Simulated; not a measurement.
# P2I4Pb2Ag2Br2O2, r2SCAN: a self-consistent calculation at fixed positions

Program: an electronic-structure code (development build), plane waves with its own PAW datasets. The cell is a stack of two films. It was generated, and needn't be a real material.

## Input

Lengths are in Å, energies in eV and positions fractional. Keys for the starting density, mixing and convergence are left out.

```yaml
crystal:
  lattice:
    - [4.173931, 0.012992, 0.010032]
    - [-0.481025, 9.975118, 0.001382]
    - [0.023154, 0.002504, 9.690219]
  atoms:
    - { symbol: P, position: [0.880554, 0.44546, 0.211173] }
    - { symbol: P, position: [0.580451, 0.275704, 0.105794] }
    - { symbol: I, position: [0.627009, 0.635194, 0.103037] }
    - { symbol: I, position: [0.824165, 0.072373, 0.215801] }
    - { symbol: I, position: [0.583603, 0.418676, 0.417514] }
    - { symbol: I, position: [0.218828, 0.804457, 0.419532] }
    - { symbol: Pb, position: [0.748854, 0.047375, 0.628748] }
    - { symbol: Pb, position: [0.260068, 0.269061, 0.841035] }
    - { symbol: Ag, position: [0.741151, 0.501945, 0.627134] }
    - { symbol: Ag, position: [0.238431, 0.816762, 0.848391] }
    - { symbol: Br, position: [0.745921, 0.75523, 0.638852] }
    - { symbol: Br, position: [0.263815, 0.56853, 0.837577] }
    - { symbol: O, position: [0.748812, 0.162507, 0.841865] }
    - { symbol: O, position: [0.246495, 0.156796, 0.634562] }
kpoints:
  mp_grid: { grid: [4, 2, 2], shift: [0.0, 0.5, 0.5] }
magnetization:
  spin_polarized: false
scf:
  occupations: { method: fermi_dirac, width: 0.0103 }
  lower_state_search: "off"
hamiltonian:
  pseudopotentials: { kind: paw }
  xc: r2scan
basis:
  ecutwfc: 500
```

## Result

- Free energy: -77396.7672 eV per cell, -5528.3405 eV per atom (its zero depends on the PAW datasets)
- Energy extrapolated to zero smearing: -77396.7651 eV per cell
- Valence electrons: 170
- k-points at the start of the run: 8
- Spin: not polarised

Electrons near each atom are the smooth valence density's integral over a sphere (radii in Å: P 1.39, I 1.40, Pb 1.40, Ag 1.40, Br 1.40, O 0.95). The spheres may overlap, only waves up to 11 Å⁻¹ are summed, and the values aren't ionic charges.

| Atom | Electrons |
|---|---|
| P 1 | 4.55 |
| P 2 | 4.27 |
| I 3 | 15.11 |
| I 4 | 15.01 |
| I 5 | 15.36 |
| I 6 | 15.04 |
| Pb 7 | 11.89 |
| Pb 8 | 11.92 |
| Ag 9 | 18.25 |
| Ag 10 | 17.87 |
| Br 11 | 6.16 |
| Br 12 | 6.17 |
| O 13 | 5.55 |
| O 14 | 5.57 |

Long-wave Fourier components of the smooth valence density, as its integral over the cell times exp(-iG·r), in electrons:

| h k l | d, Å | Re | Im |
|---|---|---|---|
| 0 1 0 | 9.977 | -8.93 | 5.62 |
| 0 0 1 | 9.690 | -12.7 | 19.6 |
| 0 1 1 | 6.953 | 4.97 | 2.77 |
| 0 1 -1 | 6.949 | 3.89 | -0.78 |
| 0 2 0 | 4.988 | -0.16 | -6.46 |
| 0 0 2 | 4.845 | -13.1 | -2.92 |
| 0 2 1 | 4.436 | -24.0 | -27.3 |
| 0 2 -1 | 4.434 | -19.1 | -7.61 |
| 0 1 2 | 4.359 | -20.9 | 16.9 |
| 0 1 -2 | 4.357 | -9.43 | 5.93 |
| 1 0 0 | 4.170 | -12.9 | 17.5 |
| 1 -1 0 | 3.910 | 1.99 | -15.5 |
| 1 0 1 | 3.837 | 18.6 | -9.74 |
| 1 0 -1 | 3.824 | -16.8 | -15.3 |

This state isn't known to be the ground state.
